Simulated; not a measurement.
# LaRbO2, PBE: a self-consistent calculation at fixed positions

Program: an electronic-structure code (development build), plane waves with its own PAW datasets. The cell is strained, with displaced atoms. It was generated, and needn't be a real material.

## Input

Lengths are in Å, energies in eV and positions fractional. Keys for the starting density, mixing and convergence are left out.

```yaml
crystal:
  lattice:
    - [3.586131, 0.008781, -0.033956]
    - [-1.78546, 3.384016, -0.039946]
    - [-0.064524, -2.374022, 6.481379]
  atoms:
    - { symbol: La, position: [0.528497, 0.050923, 0.522591] }
    - { symbol: Rb, position: [0.002118, 0.989027, 0.002577] }
    - { symbol: O, position: [0.212659, 0.445477, 0.660319] }
    - { symbol: O, position: [0.796698, 0.549678, 0.313027] }
kpoints:
  mp_grid: { grid: [6, 6, 3], shift: [0.5, 0.5, 0.0] }
magnetization:
  spin_polarized: false
scf:
  occupations: { method: fermi_dirac }
  lower_state_search: "off"
hamiltonian:
  pseudopotentials: { kind: paw }
  xc: pbe
basis:
  ecutwfc: 420
```

## Result

- Free energy: -10657.2106 eV per cell, -2664.3026 eV per atom (its zero depends on the PAW datasets)
- Energy extrapolated to zero smearing: -10657.2106 eV per cell
- Valence electrons: 32
- k-points at the start of the run: 54
- Spin: not polarised

Electrons near each atom are the smooth valence density's integral over a sphere (radii in Å: La 1.40, Rb 1.40, O 0.95). The spheres may overlap, only waves up to 11 Å⁻¹ are summed, and the values aren't ionic charges.

| Atom | Electrons |
|---|---|
| La 1 | 8.41 |
| Rb 2 | 7.50 |
| O 3 | 5.71 |
| O 4 | 5.58 |

Long-wave Fourier components of the smooth valence density, as the integral over the cell of the density times exp(-iG·r), in electrons:

| h k l | d, Å | Re | Im |
|---|---|---|---|
| 0 0 1 | 6.440 | -6.52 | 0.55 |
| 0 1 -1 | 3.356 | 1.49 | 1.15 |
| 0 0 2 | 3.220 | 3.45 | -2.37 |
| 0 1 0 | 3.162 | -0.37 | -1.21 |
| 1 -1 0 | 3.122 | 0.68 | -1.00 |
| 1 0 0 | 3.116 | 2.60 | 0.64 |
| 1 0 -1 | 3.046 | -0.58 | 0.88 |
| 1 -1 1 | 3.006 | -0.15 | -0.74 |
| 0 1 -2 | 2.819 | 14.6 | -0.82 |
| 1 -1 -1 | 2.647 | 13.7 | -0.25 |
| 1 0 1 | 2.614 | 12.5 | -0.75 |
| 0 1 1 | 2.504 | 6.22 | 2.03 |
| 1 0 -2 | 2.493 | 5.21 | -1.24 |
| 1 -1 2 | 2.447 | 6.26 | 0.79 |

This state isn't known to be the ground state.
